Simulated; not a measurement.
# Li2O8P2Dy2, revPBE: a self-consistent calculation at fixed positions

Program: an electronic-structure code (development build), plane waves with its own PAW datasets. The cell is a known structure type with other elements put in, at an estimated volume. It was generated, and needn't be a real material.

## Input

Lengths are in Å, energies in eV and positions fractional. Keys for the starting density, mixing and convergence are left out.

```yaml
crystal:
  lattice:
    - [2.849175, 4.321728, 0.0]
    - [2.849175, -4.321728, 0.0]
    - [0.0, 0.0, -6.513115]
  atoms:
    - { symbol: Li, position: [0.675, 0.325, 0.75] }
    - { symbol: Li, position: [0.325, 0.675, 0.25] }
    - { symbol: O, position: [0.246, 0.754, 0.956] }
    - { symbol: O, position: [0.754, 0.246, 0.456] }
    - { symbol: O, position: [0.754, 0.246, 0.044] }
    - { symbol: O, position: [0.246, 0.754, 0.544] }
    - { symbol: P, position: [0.3504, 0.6496, 0.75] }
    - { symbol: P, position: [0.6496, 0.3504, 0.25] }
    - { symbol: O, position: [0.693, 0.761, 0.75] }
    - { symbol: O, position: [0.307, 0.239, 0.25] }
    - { symbol: O, position: [0.761, 0.693, 0.25] }
    - { symbol: O, position: [0.239, 0.307, 0.75] }
    - { symbol: Dy, position: [0.0, 0.0, 0.0] }
    - { symbol: Dy, position: [0.0, 0.0, 0.5] }
kpoints:
  mp_grid: { grid: [4, 4, 3], shift: [0.0, 0.0, 0.0] }
magnetization:
  spin_polarized: false
scf:
  occupations: { method: fermi_dirac }
  lower_state_search: "off"
hamiltonian:
  pseudopotentials: { kind: paw }
  xc: revpbe
basis:
  ecutwfc: 420
```

## Result

- Free energy: -27708.7824 eV per cell, -1979.1987 eV per atom (its zero depends on the PAW datasets)
- Energy extrapolated to zero smearing: -27708.0139 eV per cell
- Valence electrons: 104
- k-points at the start of the run: 14
- Spin: not polarised

Electrons near each atom are the smooth valence density's integral over a sphere (radii in Å: Li 1.40, O 0.95, P 1.39, Dy 1.40). The spheres may overlap, only waves up to 11 Å⁻¹ are summed, and the values aren't ionic charges.

| Atom | Electrons |
|---|---|
| Li 1 | 2.97 |
| Li 2 | 2.97 |
| O 3 | 5.86 |
| O 4 | 5.86 |
| O 5 | 5.86 |
| O 6 | 5.86 |
| P 7 | 8.16 |
| P 8 | 8.16 |
| O 9 | 5.87 |
| O 10 | 5.87 |
| O 11 | 5.87 |
| O 12 | 5.87 |
| Dy 13 | 18.40 |
| Dy 14 | 18.40 |

Long-wave Fourier components of the smooth valence density, as its integral over the cell times exp(-iG·r), in electrons:

| h k l | d, Å | Re | Im |
|---|---|---|---|
| 0 1 0 | 4.758 | 24.3 | 0.00 |
| 1 0 0 | 4.758 | 24.3 | 0.00 |
| 1 -1 0 | 4.322 | 25.2 | 0.00 |
| 0 1 1 | 3.842 | -6.31 | 0.00 |
| 0 1 -1 | 3.842 | 6.31 | 0.00 |
| 1 0 1 | 3.842 | 6.31 | 0.00 |
| 1 0 -1 | 3.842 | -6.31 | 0.00 |
| 1 -1 1 | 3.601 | -8.74 | 0.00 |
| 1 -1 -1 | 3.601 | 8.74 | 0.00 |
| 0 0 2 | 3.257 | 17.1 | 0.00 |
| 1 1 0 | 2.849 | 31.7 | 0.00 |
| 0 1 2 | 2.687 | 29.3 | 0.00 |
| 0 1 -2 | 2.687 | 29.3 | 0.00 |
| 1 0 2 | 2.687 | 29.3 | 0.00 |

This state isn't known to be the ground state.
